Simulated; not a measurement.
# Ta10C5, r2SCAN: a self-consistent calculation at fixed positions

Program: an electronic-structure code (development build), plane waves with its own PAW datasets. The cell is a slab in vacuum. It was generated, and needn't be a real material.

## Input

Lengths are in Å, energies in eV and positions fractional. Keys for the starting density, mixing and convergence are left out.

```yaml
crystal:
  lattice:
    - [3.032309, 0.0, 0.0]
    - [1.585057, 2.598053, 0.0]
    - [0.0, 0.0, 40.44542564]
  atoms:
    - { symbol: Ta, position: [0.694727, 0.655569, 0.24126501] }
    - { symbol: Ta, position: [0.727126, 0.600943, 0.36255215] }
    - { symbol: Ta, position: [0.770206, 0.554122, 0.48604155] }
    - { symbol: Ta, position: [0.831521, 0.507806, 0.60603916] }
    - { symbol: Ta, position: [0.889677, 0.421982, 0.7291567] }
    - { symbol: Ta, position: [0.374868, 0.291593, 0.30023277] }
    - { symbol: Ta, position: [0.427688, 0.234377, 0.42411711] }
    - { symbol: Ta, position: [0.459636, 0.195406, 0.54519235] }
    - { symbol: Ta, position: [0.519198, 0.16098, 0.66735429] }
    - { symbol: Ta, position: [0.570709, 0.093557, 0.78984026] }
    - { symbol: C, position: [0.016573, 0.012639, 0.21015974] }
    - { symbol: C, position: [0.046232, 0.952563, 0.33063227] }
    - { symbol: C, position: [0.121251, 0.867213, 0.45272907] }
    - { symbol: C, position: [0.157216, 0.850944, 0.57713532] }
    - { symbol: C, position: [0.224681, 0.774203, 0.69768041] }
kpoints:
  mp_grid: { grid: [7, 7, 1], shift: [0.0, 0.5, 0.0] }
magnetization:
  spin_polarized: false
scf:
  occupations: { method: fermi_dirac }
  lower_state_search: "off"
hamiltonian:
  pseudopotentials: { kind: paw }
  xc: r2scan
efield:
  axis: 3
  dipole_correction: true
  amplitude: 0.006
basis:
  ecutwfc: 500
```

## Result

- Free energy: -100704.5453 eV per cell, -6713.6364 eV per atom (its zero depends on the PAW datasets)
- Energy extrapolated to zero smearing: -100704.4442 eV per cell
- Valence electrons: 150
- k-points at the start of the run: 25
- Spin: not polarised

Electrons near each atom are the smooth valence density's integral over a sphere (radii in Å: Ta 1.40, C 1.06). The spheres may overlap, only waves up to 11 Å⁻¹ are summed, and the values aren't ionic charges.

| Atom | Electrons |
|---|---|
| Ta 1 | 11.58 |
| Ta 2 | 11.54 |
| Ta 3 | 11.53 |
| Ta 4 | 11.71 |
| Ta 5 | 11.57 |
| Ta 6 | 11.66 |
| Ta 7 | 11.71 |
| Ta 8 | 11.60 |
| Ta 9 | 11.65 |
| Ta 10 | 11.05 |
| C 11 | 3.63 |
| C 12 | 4.29 |
| C 13 | 4.32 |
| C 14 | 4.35 |
| C 15 | 4.33 |

Long-wave Fourier components of the smooth valence density, as its integral over the cell times exp(-iG·r), in electrons:

| h k l | d, Å | Re | Im |
|---|---|---|---|
| 0 0 1 | 40.445 | -73.2 | 3.21 |
| 0 0 2 | 20.223 | -24.4 | 1.90 |
| 0 0 3 | 13.482 | 12.2 | -0.89 |
| 0 0 4 | 10.111 | 18.2 | -3.64 |
| 0 0 5 | 8.089 | 1.69 | -0.65 |
| 0 0 6 | 6.741 | -8.86 | 2.19 |
| 0 0 7 | 5.778 | -3.43 | 0.43 |
| 0 0 8 | 5.056 | -7.31 | 7.71 |
| 0 0 9 | 4.494 | 13.7 | -11.7 |
| 0 0 10 | 4.045 | 3.41 | -2.35 |
| 0 0 11 | 3.677 | -6.39 | 6.83 |
| 0 0 12 | 3.370 | -4.52 | 5.11 |
| 0 0 13 | 3.111 | -0.22 | -0.10 |
| 0 0 14 | 2.889 | 6.00 | -12.7 |

This state isn't known to be the ground state.
